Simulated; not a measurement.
# PbF2, r2SCAN: a self-consistent calculation at fixed positions

Program: an electronic-structure code (development build), plane waves with its own PAW datasets. The cell matches entry 9009027 of the Crystallography Open Database, at 1.016 times its volume per atom.

## Input

Lengths are in Å, energies in eV and positions fractional. Keys for the starting density, mixing and convergence are left out.

```yaml
crystal:
  lattice:
    - [0.0, 2.979206, 2.979206]
    - [2.979206, 0.0, 2.979206]
    - [2.979206, 2.979206, 0.0]
  atoms:
    - { symbol: Pb, position: [0.0, 0.0, 0.0] }
    - { symbol: F, position: [0.25, 0.25, 0.25] }
    - { symbol: F, position: [0.75, 0.75, 0.75] }
kpoints:
  mp_grid: { grid: [5, 5, 5], shift: [0.0, 0.0, 0.0] }
magnetization:
  spin_polarized: false
scf:
  occupations: { method: fermi_dirac }
  lower_state_search: "off"
hamiltonian:
  pseudopotentials: { kind: paw }
  xc: r2scan
basis:
  ecutwfc: 500
```

## Result

- Free energy: -13542.2336 eV per cell, -4514.0779 eV per atom (its zero depends on the PAW datasets)
- Energy extrapolated to zero smearing: -13542.2336 eV per cell
- Valence electrons: 28
- k-points at the start of the run: 10
- Spin: not polarised

Electrons near each atom are the smooth valence density's integral over a sphere (radii in Å: Pb 1.40, F 0.96). The spheres may overlap, only waves up to 11 Å⁻¹ are summed, and the values aren't ionic charges.

| Atom | Electrons |
|---|---|
| Pb 1 | 11.71 |
| F 2 | 6.70 |
| F 3 | 6.70 |

Long-wave Fourier components of the smooth valence density, as its integral over the cell times exp(-iG·r), in electrons:

| h k l | d, Å | Re | Im |
|---|---|---|---|
| 1 1 1 | 3.440 | 8.44 | 0.00 |
| 0 0 1 | 3.440 | 8.44 | 0.00 |
| 0 1 0 | 3.440 | 8.44 | 0.00 |
| 1 0 0 | 3.440 | 8.44 | 0.00 |
| 0 1 1 | 2.979 | -3.65 | 0.00 |
| 1 0 1 | 2.979 | -3.65 | 0.00 |
| 1 1 0 | 2.979 | -3.65 | 0.00 |
| 0 1 -1 | 2.107 | 13.2 | 0.00 |
| 1 0 -1 | 2.107 | 13.2 | 0.00 |
| 1 1 2 | 2.107 | 13.2 | 0.00 |
| 1 2 1 | 2.107 | 13.2 | 0.00 |
| 1 -1 0 | 2.107 | 13.2 | 0.00 |
| 2 1 1 | 2.107 | 13.2 | 0.00 |
| 0 2 1 | 1.796 | 3.54 | 0.00 |

This state isn't known to be the ground state.
